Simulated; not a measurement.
# Tm2Co4, a composed functional: a self-consistent calculation at fixed positions

Program: an electronic-structure code (development build), plane waves with its own PAW datasets. The cell is a known structure type with other elements put in, at an estimated volume. It was generated, and needn't be a real material.

## Input

Lengths are in Å, energies in eV and positions fractional. Keys for the starting density, mixing and convergence are left out.

```yaml
crystal:
  lattice:
    - [0.0, 3.543988, 3.543988]
    - [3.543988, 0.0, 3.543988]
    - [3.543988, 3.543988, 0.0]
  atoms:
    - { symbol: Tm, position: [0.0, 0.0, 0.0] }
    - { symbol: Tm, position: [0.25, 0.25, 0.25] }
    - { symbol: Co, position: [0.625, 0.625, 0.625] }
    - { symbol: Co, position: [0.125, 0.625, 0.625] }
    - { symbol: Co, position: [0.625, 0.625, 0.125] }
    - { symbol: Co, position: [0.625, 0.125, 0.625] }
kpoints:
  mp_grid: { grid: [3, 3, 3], shift: [0, 0, 0] }
magnetization:
  spin_polarized: false
scf:
  occupations: { method: fermi_dirac }
hamiltonian:
  pseudopotentials: { kind: paw }
  xc: { exchange: pbe, correlation: pbe, exx: { coeff: 0.446 } }
basis:
  ecutwfc: 420
```

## Result

The hybrid ran on the mesh above. Its free energy and density were then corrected to a 5×5×5 mesh, by adding the change that a PBE run showed between the two meshes.

- Free energy: -46297.0836 eV per cell, -7716.1806 eV per atom (its zero depends on the PAW datasets)
- Valence electrons: 114
- Spin: not polarised

Electrons near each atom are the smooth valence density's integral over a sphere (radii in Å: Tm 1.40, Co 1.39). The spheres may overlap, only waves up to 11 Å⁻¹ are summed, and the values aren't ionic charges.

| Atom | Electrons |
|---|---|
| Tm 1 | 20.72 |
| Tm 2 | 20.72 |
| Co 3 | 16.83 |
| Co 4 | 16.83 |
| Co 5 | 16.83 |
| Co 6 | 16.83 |

Long-wave Fourier components of the smooth valence density, as its integral over the cell times exp(-iG·r), in electrons:

| h k l | d, Å | Re | Im |
|---|---|---|---|
| 0 0 1 | 4.092 | -2.24 | 2.24 |
| 0 1 0 | 4.092 | -2.25 | 2.25 |
| 1 0 0 | 4.092 | -2.25 | 2.25 |
| 1 1 1 | 4.092 | -2.24 | -2.24 |
| 0 1 -1 | 2.506 | 27.5 | 0.00 |
| 1 0 -1 | 2.506 | 27.5 | 0.00 |
| 1 1 2 | 2.506 | 27.5 | 0.00 |
| 1 2 1 | 2.506 | 27.5 | 0.00 |
| 1 -1 0 | 2.506 | 27.5 | 0.00 |
| 2 1 1 | 2.506 | 27.5 | 0.00 |
| 0 1 2 | 2.137 | 26.7 | 26.7 |
| 0 2 1 | 2.137 | 26.7 | 26.7 |
| 1 0 2 | 2.137 | 26.5 | 26.5 |
| 1 1 -1 | 2.137 | 26.5 | -26.5 |

This state isn't known to be the ground state.
